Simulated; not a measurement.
# B8Os6Sc2, PBE: a self-consistent calculation at fixed positions

Program: an electronic-structure code (development build), plane waves with its own PAW datasets. The cell matches entry 1511504 of the Crystallography Open Database, at 0.991 times its volume per atom.

## Input

Lengths are in Å, energies in eV and positions fractional. Keys for the starting density, mixing and convergence are left out.

```yaml
crystal:
  lattice:
    - [2.94103, 0.0, 0.0]
    - [1.470515, -5.879966, 0.0]
    - [0.0, 0.0, -9.788148]
  atoms:
    - { symbol: B, position: [0.646, 0.708, 0.75] }
    - { symbol: B, position: [0.354, 0.292, 0.25] }
    - { symbol: Os, position: [0.2014, 0.5972, 0.3918] }
    - { symbol: Os, position: [0.7986, 0.4028, 0.8918] }
    - { symbol: Os, position: [0.7986, 0.4028, 0.6082] }
    - { symbol: Os, position: [0.2014, 0.5972, 0.1082] }
    - { symbol: B, position: [0.368, 0.264, 0.75] }
    - { symbol: B, position: [0.632, 0.736, 0.25] }
    - { symbol: Sc, position: [0.5, 0.0, 0.0] }
    - { symbol: Sc, position: [0.5, 0.0, 0.5] }
    - { symbol: B, position: [0.153, 0.694, 0.892] }
    - { symbol: B, position: [0.847, 0.306, 0.392] }
    - { symbol: B, position: [0.847, 0.306, 0.108] }
    - { symbol: B, position: [0.153, 0.694, 0.608] }
    - { symbol: Os, position: [0.0106, 0.9788, 0.75] }
    - { symbol: Os, position: [0.9894, 0.0212, 0.25] }
kpoints:
  mp_grid: { grid: [6, 3, 2], shift: [0.5, 0.5, 0.5] }
magnetization:
  spin_polarized: false
scf:
  occupations: { method: methfessel_paxton, width: 0.0683 }
  lower_state_search: "off"
hamiltonian:
  pseudopotentials: { kind: paw }
  xc: pbe
basis:
  ecutwfc: 420
```

## Result

- Free energy: -73833.2362 eV per cell, -4614.5773 eV per atom (its zero depends on the PAW datasets)
- Energy extrapolated to zero smearing: -73833.2357 eV per cell
- Valence electrons: 142
- k-points at the start of the run: 9
- Spin: not polarised

Electrons near each atom are the smooth valence density's integral over a sphere (radii in Å: B 1.15, Os 1.40, Sc 1.40). The spheres may overlap, only waves up to 11 Å⁻¹ are summed, and the values aren't ionic charges.

| Atom | Electrons |
|---|---|
| B 1 | 3.26 |
| B 2 | 3.26 |
| Os 3 | 15.33 |
| Os 4 | 15.33 |
| Os 5 | 15.33 |
| Os 6 | 15.33 |
| B 7 | 3.37 |
| B 8 | 3.37 |
| Sc 9 | 9.85 |
| Sc 10 | 9.85 |
| B 11 | 3.19 |
| B 12 | 3.19 |
| B 13 | 3.19 |
| B 14 | 3.19 |
| Os 15 | 15.47 |
| Os 16 | 15.47 |

Long-wave Fourier components of the smooth valence density, as its integral over the cell times exp(-iG·r), in electrons:

| h k l | d, Å | Re | Im |
|---|---|---|---|
| 0 1 0 | 5.880 | -4.09 | 0.00 |
| 0 1 1 | 5.040 | 9.98 | 0.00 |
| 0 1 -1 | 5.040 | -9.98 | 0.00 |
| 0 0 2 | 4.894 | -4.48 | 0.00 |
| 0 1 2 | 3.762 | -13.5 | 0.00 |
| 0 1 -2 | 3.762 | -13.5 | 0.00 |
| 0 2 0 | 2.940 | 32.8 | 0.00 |
| 1 0 0 | 2.853 | 15.2 | 0.00 |
| 1 1 0 | 2.853 | 15.2 | 0.00 |
| 0 1 3 | 2.853 | 15.6 | 0.00 |
| 0 1 -3 | 2.853 | -15.6 | 0.00 |
| 0 2 1 | 2.816 | -21.7 | 0.00 |
| 0 2 -1 | 2.816 | 21.7 | 0.00 |
| 1 0 1 | 2.739 | -16.2 | 0.00 |

This state isn't known to be the ground state.
